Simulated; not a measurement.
# K4Zn4As4, r2SCAN: a self-consistent calculation at fixed positions

Program: an electronic-structure code (development build), plane waves with its own PAW datasets. The cell is strained, with displaced atoms. It was generated, and needn't be a real material.

## Input

Lengths are in Å, energies in eV and positions fractional. Keys for the starting density, mixing and convergence are left out.

```yaml
crystal:
  lattice:
    - [6.213227, 3.628648, -0.043705]
    - [-2.046714, 3.586453, 0.003508]
    - [-0.057113, -0.023175, 10.094607]
  atoms:
    - { symbol: K, position: [0.982141, 0.036667, 0.010758] }
    - { symbol: K, position: [0.465106, 0.49623, 0.001198] }
    - { symbol: K, position: [0.00695, 0.912402, 0.499864] }
    - { symbol: K, position: [0.477822, 0.479225, 0.498222] }
    - { symbol: Zn, position: [0.184738, 0.558329, 0.769716] }
    - { symbol: Zn, position: [0.685252, 0.997387, 0.753452] }
    - { symbol: Zn, position: [0.31849, 0.016107, 0.240164] }
    - { symbol: Zn, position: [0.866998, 0.495888, 0.242012] }
    - { symbol: As, position: [0.139227, 0.512157, 0.248616] }
    - { symbol: As, position: [0.706776, 0.036455, 0.236568] }
    - { symbol: As, position: [0.334901, 0.024454, 0.748142] }
    - { symbol: As, position: [0.854654, 0.440877, 0.750777] }
kpoints:
  mp_grid: { grid: [3, 4, 2], shift: [0.0, 0.0, 0.5] }
magnetization:
  spin_polarized: false
scf:
  occupations: { method: fermi_dirac }
  lower_state_search: "off"
hamiltonian:
  pseudopotentials: { kind: paw }
  xc: r2scan
basis:
  ecutwfc: 500
```

## Result

- Free energy: -38935.2306 eV per cell, -3244.6025 eV per atom (its zero depends on the PAW datasets)
- Energy extrapolated to zero smearing: -38935.2263 eV per cell
- Valence electrons: 144
- k-points at the start of the run: 12
- Spin: not polarised

Electrons near each atom are the smooth valence density's integral over a sphere (radii in Å: K 1.40, Zn 1.40, As 1.40). The spheres may overlap, only waves up to 11 Å⁻¹ are summed, and the values aren't ionic charges.

| Atom | Electrons |
|---|---|
| K 1 | 7.90 |
| K 2 | 7.86 |
| K 3 | 7.85 |
| K 4 | 7.83 |
| Zn 5 | 11.51 |
| Zn 6 | 11.40 |
| Zn 7 | 11.24 |
| Zn 8 | 12.07 |
| As 9 | 14.64 |
| As 10 | 14.21 |
| As 11 | 14.30 |
| As 12 | 14.29 |

Long-wave Fourier components of the smooth valence density, as the integral over the cell of the density times exp(-iG·r), in electrons:

| h k l | d, Å | Re | Im |
|---|---|---|---|
| 0 0 1 | 10.094 | 4.21 | -0.71 |
| 1 0 0 | 7.194 | 9.69 | -2.25 |
| 1 0 -1 | 5.893 | -1.27 | 7.27 |
| 1 0 1 | 5.825 | 2.15 | -6.13 |
| 0 0 2 | 5.047 | -64.9 | -2.79 |
| 1 0 -2 | 4.155 | -11.0 | -2.19 |
| 0 1 0 | 4.129 | -0.04 | -4.77 |
| 1 0 2 | 4.108 | -4.99 | -1.47 |
| 0 1 1 | 3.824 | 0.00 | -2.34 |
| 0 1 -1 | 3.819 | 1.13 | -5.20 |
| 2 0 0 | 3.597 | -17.1 | 11.4 |
| 1 1 0 | 3.597 | -10.1 | 8.68 |
| 1 -1 0 | 3.566 | -24.6 | 1.28 |
| 2 0 -1 | 3.402 | 5.39 | 4.61 |

This state isn't known to be the ground state.
